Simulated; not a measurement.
# Pb2Au3, PBE: a self-consistent calculation at fixed positions

Program: an electronic-structure code (development build), plane waves with its own PAW datasets. The cell is a crystal's, with a point defect. It was generated, and needn't be a real material.

## Input

Lengths are in Å, energies in eV and positions fractional. Keys for the starting density, mixing and convergence are left out.

```yaml
crystal:
  lattice:
    - [0.011015, 4.080662, 4.079441]
    - [4.00974, 0.034043, 4.056413]
    - [4.011533, 4.059428, 0.03225]
  atoms:
    - { symbol: Pb, position: [0.026453, 0.990475, 0.005403] }
    - { symbol: Pb, position: [0.223127, 0.279857, 0.262765] }
    - { symbol: Au, position: [0.617272, 0.627504, 0.639981] }
    - { symbol: Au, position: [0.619888, 0.647498, 0.133708] }
    - { symbol: Au, position: [0.611777, 0.148618, 0.603037] }
kpoints:
  mp_grid: { grid: [4, 4, 4], shift: [0.0, 0.5, 0.0] }
magnetization:
  spin_polarized: false
scf:
  occupations: { method: fermi_dirac, width: 0.1053 }
  lower_state_search: "off"
hamiltonian:
  pseudopotentials: { kind: paw }
  xc: pbe
basis:
  ecutwfc: 420
```

## Result

- Free energy: -63260.7377 eV per cell, -12652.1475 eV per atom (its zero depends on the PAW datasets)
- Energy extrapolated to zero smearing: -63260.6917 eV per cell
- Valence electrons: 85
- k-points at the start of the run: 32
- Spin: not polarised

Electrons near each atom are the smooth valence density's integral over a sphere (radii in Å: Pb 1.40, Au 1.40). The spheres may overlap, only waves up to 11 Å⁻¹ are summed, and the values aren't ionic charges.

| Atom | Electrons |
|---|---|
| Pb 1 | 11.89 |
| Pb 2 | 11.89 |
| Au 3 | 17.75 |
| Au 4 | 17.75 |
| Au 5 | 17.74 |

Long-wave Fourier components of the smooth valence density, as its integral over the cell times exp(-iG·r), in electrons:

| h k l | d, Å | Re | Im |
|---|---|---|---|
| 1 1 1 | 4.690 | 0.28 | -1.52 |
| 1 0 0 | 4.673 | -22.4 | 18.8 |
| 0 0 1 | 4.641 | -2.26 | -1.03 |
| 0 1 0 | 4.638 | -2.38 | 1.42 |
| 1 0 1 | 4.053 | 2.68 | -16.8 |
| 1 1 0 | 4.051 | -0.21 | -15.2 |
| 0 1 1 | 4.005 | 1.70 | 16.9 |
| 2 1 1 | 2.885 | 25.0 | -1.23 |
| 1 1 2 | 2.853 | 2.88 | 4.03 |
| 1 2 1 | 2.852 | 2.14 | -4.22 |
| 0 1 -1 | 2.846 | 3.28 | 4.90 |
| 1 0 -1 | 2.845 | 24.8 | 0.80 |
| 1 -1 0 | 2.844 | 24.6 | 0.95 |
| 2 1 2 | 2.453 | 8.46 | -18.6 |

This state isn't known to be the ground state.
